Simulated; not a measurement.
# LaBi2O4IRbGdS2, r2SCAN +U: a self-consistent calculation at fixed positions

Program: an electronic-structure code (development build), plane waves with its own PAW datasets. The cell is a stack of two films. It was generated, and needn't be a real material.

## Input

Lengths are in Å, energies in eV and positions fractional. Keys for the starting density, mixing and convergence are left out.

```yaml
crystal:
  lattice:
    - [8.702251, -0.096541, -0.001362]
    - [0.044325, -4.097134, -0.032652]
    - [-0.00122, 0.063684, 7.873031]
  atoms:
    - { symbol: La, position: [0.450003, 0.877619, 0.438413] }
    - { symbol: Bi, position: [0.211283, 0.449715, 0.115231] }
    - { symbol: Bi, position: [0.740148, 0.399513, 0.127405] }
    - { symbol: O, position: [0.290629, 0.913991, 0.132193] }
    - { symbol: O, position: [0.302505, 0.38946, 0.401015] }
    - { symbol: O, position: [0.625787, 0.921943, 0.128563] }
    - { symbol: O, position: [0.611263, 0.379731, 0.390351] }
    - { symbol: I, position: [0.955066, 0.949577, 0.414813] }
    - { symbol: Rb, position: [0.946636, 0.92074, 0.92045] }
    - { symbol: Gd, position: [0.46424, 0.422447, 0.878673] }
    - { symbol: S, position: [0.570383, 0.837117, 0.727798] }
    - { symbol: S, position: [0.172551, 0.395687, 0.724423] }
kpoints:
  mp_grid: { grid: [2, 5, 3], shift: [0.5, 0.5, 0.5] }
magnetization:
  spin_polarized: false
scf:
  occupations: { method: fermi_dirac }
hamiltonian:
  pseudopotentials: { kind: paw }
  xc: r2scan
  hubbard:
    projectors: all-electron-ortho-atomic
    sites: [{ species: Gd, l: f, u_eff: 5.52 }]
basis:
  ecutwfc: 500
```

## Result

- Free energy: -55318.8363 eV per cell, -4609.9030 eV per atom (its zero depends on the PAW datasets)
- Energy extrapolated to zero smearing: -55318.7350 eV per cell
- Valence electrons: 121
- k-points at the start of the run: 15
- Spin: not polarised

Electrons near each atom are the smooth valence density's integral over a sphere (radii in Å: La 1.40, Bi 1.40, O 0.95, I 1.40, Rb 1.40, Gd 1.40, S 1.32). The spheres may overlap, only waves up to 11 Å⁻¹ are summed, and the values aren't ionic charges.

| Atom | Electrons |
|---|---|
| La 1 | 8.23 |
| Bi 2 | 12.83 |
| Bi 3 | 12.70 |
| O 4 | 5.66 |
| O 5 | 5.55 |
| O 6 | 5.58 |
| O 7 | 5.52 |
| I 8 | 15.01 |
| Rb 9 | 7.53 |
| Gd 10 | 16.15 |
| S 11 | 5.67 |
| S 12 | 5.12 |

Eigenvalues of the Hubbard occupation matrices (for one spin):

- Gd 10 4f: 0.00 0.00 0.00 0.90 0.97 0.98 0.99

Long-wave Fourier components of the smooth valence density, as its integral over the cell times exp(-iG·r), in electrons:

| h k l | d, Å | Re | Im |
|---|---|---|---|
| 1 0 0 | 8.701 | -14.4 | -5.01 |
| 0 0 1 | 7.872 | 12.8 | -19.7 |
| 1 0 -1 | 5.838 | -10.4 | 6.06 |
| 1 0 1 | 5.837 | -3.26 | -8.22 |
| 2 0 0 | 4.350 | 5.46 | 2.51 |
| 0 1 0 | 4.096 | -7.77 | -5.10 |
| 0 0 2 | 3.936 | 9.18 | 10.2 |
| 2 0 -1 | 3.808 | -12.7 | -26.3 |
| 2 0 1 | 3.808 | -16.5 | 15.2 |
| 1 1 0 | 3.738 | 14.6 | 15.6 |
| 1 -1 0 | 3.675 | 19.5 | 5.45 |
| 0 1 -1 | 3.658 | -15.5 | -2.13 |
| 0 1 1 | 3.610 | -17.8 | -9.84 |
| 1 0 -2 | 3.586 | 4.99 | 4.19 |

This state isn't known to be the ground state.
